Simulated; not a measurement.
# PdMn3N, a composed functional +U: a self-consistent calculation at fixed positions

Program: an electronic-structure code (development build), plane waves with its own PAW datasets. The cell matches entry 1009045 of the Crystallography Open Database, at 1.015 times its volume per atom.

## Input

Lengths are in Å, energies in eV and positions fractional. Keys for the starting density, mixing and convergence are left out.

```yaml
crystal:
  lattice:
    - [3.998425, 0.0, 0.0]
    - [0.0, 3.998425, 0.0]
    - [0.0, 0.0, 3.998425]
  atoms:
    - { symbol: Pd, position: [0.0, 0.0, 0.0] }
    - { symbol: Mn, position: [0.0, 0.5, 0.5] }
    - { symbol: Mn, position: [0.5, 0.0, 0.5] }
    - { symbol: Mn, position: [0.5, 0.5, 0.0] }
    - { symbol: "N", position: [0.5, 0.5, 0.5] }
kpoints:
  mp_grid: { grid: [5, 5, 5], shift: [0.0, 0.0, 0.0] }
magnetization:
  spin_polarized: false
scf:
  occupations: { method: cold, width: 0.0704 }
  lower_state_search: "off"
hamiltonian:
  pseudopotentials: { kind: paw }
  xc:
    exchange: { pbe: { weight: 1.0, kappa: 0.618, mu: 0.1993 } }
    correlation: pbe
  hubbard:
    projectors: all-electron-ortho-atomic
    sites: [{ species: Mn, l: d, u: 2.22, j: 0.73 }]
basis:
  ecutwfc: 420
```

## Result

- Free energy: -18998.7025 eV per cell, -3799.7405 eV per atom (its zero depends on the PAW datasets)
- Energy extrapolated to zero smearing: -18998.7004 eV per cell
- Valence electrons: 68
- k-points at the start of the run: 10
- Spin: not polarised

Electrons near each atom are the smooth valence density's integral over a sphere (radii in Å: Pd 1.40, Mn 1.40, N 1.02). The spheres may overlap, only waves up to 11 Å⁻¹ are summed, and the values aren't ionic charges.

| Atom | Electrons |
|---|---|
| Pd 1 | 17.23 |
| Mn 2 | 14.68 |
| Mn 3 | 14.68 |
| Mn 4 | 14.68 |
| N 5 | 5.01 |

Eigenvalues of the Hubbard occupation matrices (for one spin):

- Mn 2 3d: 0.52 0.54 0.59 0.59 0.71
- Mn 3 3d: 0.52 0.54 0.59 0.59 0.71
- Mn 4 3d: 0.52 0.54 0.59 0.59 0.71

Long-wave Fourier components of the smooth valence density, as its integral over the cell times exp(-iG·r), in electrons:

| h k l | d, Å | Re | Im |
|---|---|---|---|
| 0 0 1 | 3.998 | -1.96 | 0.00 |
| 0 1 0 | 3.998 | -1.96 | 0.00 |
| 1 0 0 | 3.998 | -1.96 | 0.00 |
| 0 1 1 | 2.827 | 4.18 | 0.00 |
| 0 1 -1 | 2.827 | 4.18 | 0.00 |
| 1 0 1 | 2.827 | 4.18 | 0.00 |
| 1 0 -1 | 2.827 | 4.18 | 0.00 |
| 1 1 0 | 2.827 | 4.18 | 0.00 |
| 1 -1 0 | 2.827 | 4.18 | 0.00 |
| 1 1 1 | 2.308 | 31.9 | 0.00 |
| 1 1 -1 | 2.308 | 31.9 | 0.00 |
| 1 -1 1 | 2.308 | 31.9 | 0.00 |
| 1 -1 -1 | 2.308 | 31.9 | 0.00 |
| 0 0 2 | 1.999 | 31.8 | 0.00 |

This state isn't known to be the ground state.
